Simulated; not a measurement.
# B4COCl6Si, r2SCAN: a self-consistent calculation at fixed positions

Program: an electronic-structure code (development build), plane waves with its own PAW datasets. The cell is a crystal's, with a point defect. It was generated, and needn't be a real material.

## Input

Lengths are in Å, energies in eV and positions fractional. Keys for the starting density, mixing and convergence are left out.

```yaml
crystal:
  lattice:
    - [5.715673, 3.301306, 2.583708]
    - [-5.712993, 3.289934, 2.592275]
    - [-0.008508, -6.600015, 2.599162]
  atoms:
    - { symbol: B, position: [0.308294, 0.294166, 0.30072] }
    - { symbol: B, position: [0.309141, 0.304105, 0.063887] }
    - { symbol: B, position: [0.042122, 0.302932, 0.301471] }
    - { symbol: B, position: [0.323892, 0.075963, 0.321723] }
    - { symbol: C, position: [0.495314, 0.491965, 0.498979] }
    - { symbol: O, position: [0.642346, 0.663322, 0.643765] }
    - { symbol: Cl, position: [0.134717, 0.115615, 0.811602] }
    - { symbol: Cl, position: [0.791603, 0.120273, 0.114334] }
    - { symbol: Cl, position: [0.127891, 0.80215, 0.115774] }
    - { symbol: Cl, position: [0.515348, 0.508509, 0.068763] }
    - { symbol: Cl, position: [0.058563, 0.53107, 0.528623] }
    - { symbol: Cl, position: [0.512763, 0.081493, 0.527248] }
    - { symbol: Si, position: [0.937469, 0.789154, 0.404752] }
kpoints:
  mp_grid: { grid: [3, 3, 3], shift: [0.0, 0.0, 0.0] }
magnetization:
  spin_polarized: false
scf:
  occupations: { method: fermi_dirac, width: 0.0941 }
  lower_state_search: "off"
hamiltonian:
  pseudopotentials: { kind: paw }
  xc: r2scan
basis:
  ecutwfc: 500
```

## Result

- Free energy: -8586.7502 eV per cell, -660.5192 eV per atom (its zero depends on the PAW datasets)
- Energy extrapolated to zero smearing: -8586.6576 eV per cell
- Valence electrons: 68
- k-points at the start of the run: 14
- Spin: not polarised

Electrons near each atom are the smooth valence density's integral over a sphere (radii in Å: B 1.15, C 1.06, O 0.95, Cl 1.28, Si 1.40). The spheres may overlap, only waves up to 11 Å⁻¹ are summed, and the values aren't ionic charges.

| Atom | Electrons |
|---|---|
| B 1 | 3.72 |
| B 2 | 3.62 |
| B 3 | 3.17 |
| B 4 | 3.56 |
| C 5 | 4.64 |
| O 6 | 5.87 |
| Cl 7 | 6.48 |
| Cl 8 | 6.43 |
| Cl 9 | 6.32 |
| Cl 10 | 6.43 |
| Cl 11 | 6.30 |
| Cl 12 | 6.48 |
| Si 13 | 2.71 |

Long-wave Fourier components of the smooth valence density, as its integral over the cell times exp(-iG·r), in electrons:

| h k l | d, Å | Re | Im |
|---|---|---|---|
| 0 0 1 | 6.120 | -4.65 | -7.75 |
| 0 1 0 | 6.112 | -1.56 | -4.60 |
| 1 0 0 | 6.109 | -1.52 | -6.13 |
| 1 0 -1 | 5.718 | 6.25 | -0.21 |
| 1 -1 0 | 5.714 | 10.3 | -4.20 |
| 0 1 -1 | 5.709 | 8.22 | -2.80 |
| 1 -1 -1 | 4.182 | 7.13 | -2.57 |
| 1 -1 1 | 4.172 | 5.26 | 6.35 |
| 1 1 -1 | 4.170 | 7.20 | 4.48 |
| 0 1 1 | 3.622 | 0.87 | -2.89 |
| 1 0 1 | 3.618 | 0.81 | -2.92 |
| 1 1 0 | 3.616 | 0.39 | 0.88 |
| 1 0 -2 | 3.376 | -13.3 | -3.14 |
| 1 -2 0 | 3.371 | -13.2 | -2.82 |

This state isn't known to be the ground state.
